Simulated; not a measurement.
# Ga4Zr8H4, r2SCAN: a self-consistent calculation at fixed positions

Program: an electronic-structure code (development build), plane waves with its own PAW datasets. The cell is a known structure type with other elements put in, then strained and with its atoms displaced. It was generated, and needn't be a real material.

## Input

Lengths are in Å, energies in eV and positions fractional. Keys for the starting density, mixing and convergence are left out.

```yaml
crystal:
  lattice:
    - [5.617398, 0.084552, -0.050432]
    - [2.72737, -5.466688, -0.020851]
    - [0.630414, 0.015509, -9.453079]
  atoms:
    - { symbol: Ga, position: [0.326003, 0.743738, 0.420162] }
    - { symbol: Ga, position: [0.931223, 0.735397, 0.076313] }
    - { symbol: Ga, position: [0.669031, 0.259029, 0.580367] }
    - { symbol: Ga, position: [0.060747, 0.261228, 0.918107] }
    - { symbol: Zr, position: [0.962547, 0.773037, 0.421992] }
    - { symbol: Zr, position: [0.254824, 0.779042, 0.086504] }
    - { symbol: Zr, position: [0.0336, 0.226467, 0.580846] }
    - { symbol: Zr, position: [0.743343, 0.218821, 0.921324] }
    - { symbol: Zr, position: [0.433796, 0.644035, 0.644186] }
    - { symbol: Zr, position: [0.923028, 0.638513, 0.855444] }
    - { symbol: Zr, position: [0.573352, 0.367414, 0.357053] }
    - { symbol: Zr, position: [0.077055, 0.361831, 0.142573] }
    - { symbol: H, position: [0.410841, 0.888656, 0.370807] }
    - { symbol: H, position: [0.703782, 0.878378, 0.135049] }
    - { symbol: H, position: [0.579475, 0.114779, 0.632831] }
    - { symbol: H, position: [0.295205, 0.124757, 0.868249] }
kpoints:
  mp_grid: { grid: [4, 3, 2], shift: [0.5, 0.5, 0.0] }
magnetization:
  spin_polarized: false
scf:
  occupations: { method: fermi_dirac }
  lower_state_search: "off"
hamiltonian:
  pseudopotentials: { kind: paw }
  xc: r2scan
basis:
  ecutwfc: 500
```

## Result

- Free energy: -48746.3206 eV per cell, -3046.6450 eV per atom (its zero depends on the PAW datasets)
- Energy extrapolated to zero smearing: -48746.0988 eV per cell
- Valence electrons: 152
- k-points at the start of the run: 12
- Spin: not polarised

Electrons near each atom are the smooth valence density's integral over a sphere (radii in Å: Ga 1.40, Zr 1.40, H 0.66). The spheres may overlap, only waves up to 11 Å⁻¹ are summed, and the values aren't ionic charges.

| Atom | Electrons |
|---|---|
| Ga 1 | 14.32 |
| Ga 2 | 14.40 |
| Ga 3 | 14.25 |
| Ga 4 | 14.49 |
| Zr 5 | 10.40 |
| Zr 6 | 10.45 |
| Zr 7 | 10.42 |
| Zr 8 | 10.53 |
| Zr 9 | 10.36 |
| Zr 10 | 10.48 |
| Zr 11 | 10.41 |
| Zr 12 | 10.45 |
| H 13 | 0.85 |
| H 14 | 0.80 |
| H 15 | 0.83 |
| H 16 | 0.81 |

Long-wave Fourier components of the smooth valence density, as its integral over the cell times exp(-iG·r), in electrons:

| h k l | d, Å | Re | Im |
|---|---|---|---|
| 0 0 1 | 9.447 | -0.17 | 0.26 |
| 0 1 0 | 5.507 | -18.9 | 0.43 |
| 1 0 0 | 5.053 | 25.1 | 0.91 |
| 1 1 0 | 4.933 | 23.7 | -0.98 |
| 0 1 -1 | 4.760 | -18.9 | -0.73 |
| 0 1 1 | 4.755 | 18.7 | -0.09 |
| 0 0 2 | 4.723 | 34.2 | -0.23 |
| 1 0 1 | 4.588 | 19.5 | 0.68 |
| 1 1 1 | 4.496 | -19.9 | -0.03 |
| 1 0 -1 | 4.333 | 42.5 | 0.19 |
| 1 1 -1 | 4.259 | -40.9 | 0.87 |
| 0 1 -2 | 3.587 | 4.83 | 0.06 |
| 0 1 2 | 3.583 | 4.96 | -0.09 |
| 1 0 2 | 3.575 | 9.26 | 1.59 |

This state isn't known to be the ground state.
